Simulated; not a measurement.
# O4Co2H2, r2SCAN +U: a self-consistent calculation at fixed positions

Program: an electronic-structure code (development build), plane waves with its own PAW datasets. The cell is a known structure type with other elements put in, then strained and with its atoms displaced. It was generated, and needn't be a real material.

## Input

Lengths are in Å, energies in eV and positions fractional. Keys for the starting density, mixing and convergence are left out.

```yaml
crystal:
  lattice:
    - [2.933664, -0.084243, -0.008766]
    - [1.63778, -6.391356, -0.116039]
    - [0.011014, -0.069138, -3.890875]
  atoms:
    - { symbol: O, position: [0.068531, 0.847926, 0.716211] }
    - { symbol: O, position: [0.937341, 0.141967, 0.205682] }
    - { symbol: O, position: [0.287292, 0.412944, 0.740081] }
    - { symbol: O, position: [0.696853, 0.590322, 0.2342] }
    - { symbol: Co, position: [0.686873, 0.646552, 0.742872], spin: 3.0 }
    - { symbol: Co, position: [0.327649, 0.355014, 0.251563], spin: -3.0 }
    - { symbol: H, position: [0.523541, 0.95764, 0.537205] }
    - { symbol: H, position: [0.501322, 0.040891, 0.036068] }
kpoints:
  mp_grid: { grid: [6, 3, 5], shift: [0.0, 0.0, 0.0] }
magnetization:
  spin_polarized: true
scf:
  occupations: { method: cold, width: 0.0584 }
hamiltonian:
  pseudopotentials: { kind: paw }
  xc: r2scan
  hubbard:
    projectors: all-electron-ortho-atomic
    sites: [{ species: Co, l: d, u_eff: 6.29 }]
    double_counting: amf
basis:
  ecutwfc: 500
```

## Result

- Free energy: -12568.1581 eV per cell, -1571.0198 eV per atom (its zero depends on the PAW datasets)
- Energy extrapolated to zero smearing: -12568.1581 eV per cell
- Valence electrons: 60
- k-points at the start of the run: 46
- Spin: collinear
- Total spin moment of the cell: about 0.0 μB

Electrons near each atom are the smooth valence density's integral over a sphere (radii in Å: O 0.95, Co 1.39, H 0.66). The spheres may overlap, only waves up to 11 Å⁻¹ are summed, and the values aren't ionic charges. The spin moments are the program's own, from other spheres that don't overlap.

| Atom | Electrons | Spin moment, μB |
|---|---|---|
| O 1 | 5.60 | 0.03 |
| O 2 | 5.56 | 0.03 |
| O 3 | 5.74 | -0.03 |
| O 4 | 5.73 | -0.03 |
| Co 5 | 16.94 | 0.02 |
| Co 6 | 16.73 | 0.01 |
| H 7 | 0.36 | -0.01 |
| H 8 | 0.35 | -0.01 |

Long-wave Fourier components of the smooth valence density, as the integral over the cell of the density times exp(-iG·r), in electrons:

| h k l | d, Å | Re | Im |
|---|---|---|---|
| 0 1 0 | 6.339 | -20.1 | 0.43 |
| 0 0 1 | 3.889 | -0.22 | 0.10 |
| 0 1 1 | 3.368 | -22.2 | -2.22 |
| 0 1 -1 | 3.264 | 23.0 | -1.89 |
| 0 2 0 | 3.169 | -4.08 | -0.16 |
| 1 1 0 | 2.890 | -6.41 | 0.63 |
| 1 0 0 | 2.821 | -5.36 | 0.28 |
| 0 2 1 | 2.500 | 7.43 | -2.89 |
| 1 2 0 | 2.473 | 27.8 | -0.94 |
| 0 2 -1 | 2.416 | -6.95 | -1.73 |
| 1 -1 0 | 2.348 | 27.3 | -0.56 |
| 1 1 1 | 2.334 | 8.95 | -2.23 |
| 1 1 -1 | 2.306 | -7.97 | 0.25 |
| 1 0 -1 | 2.287 | 9.73 | -0.39 |

This state isn't known to be the ground state.
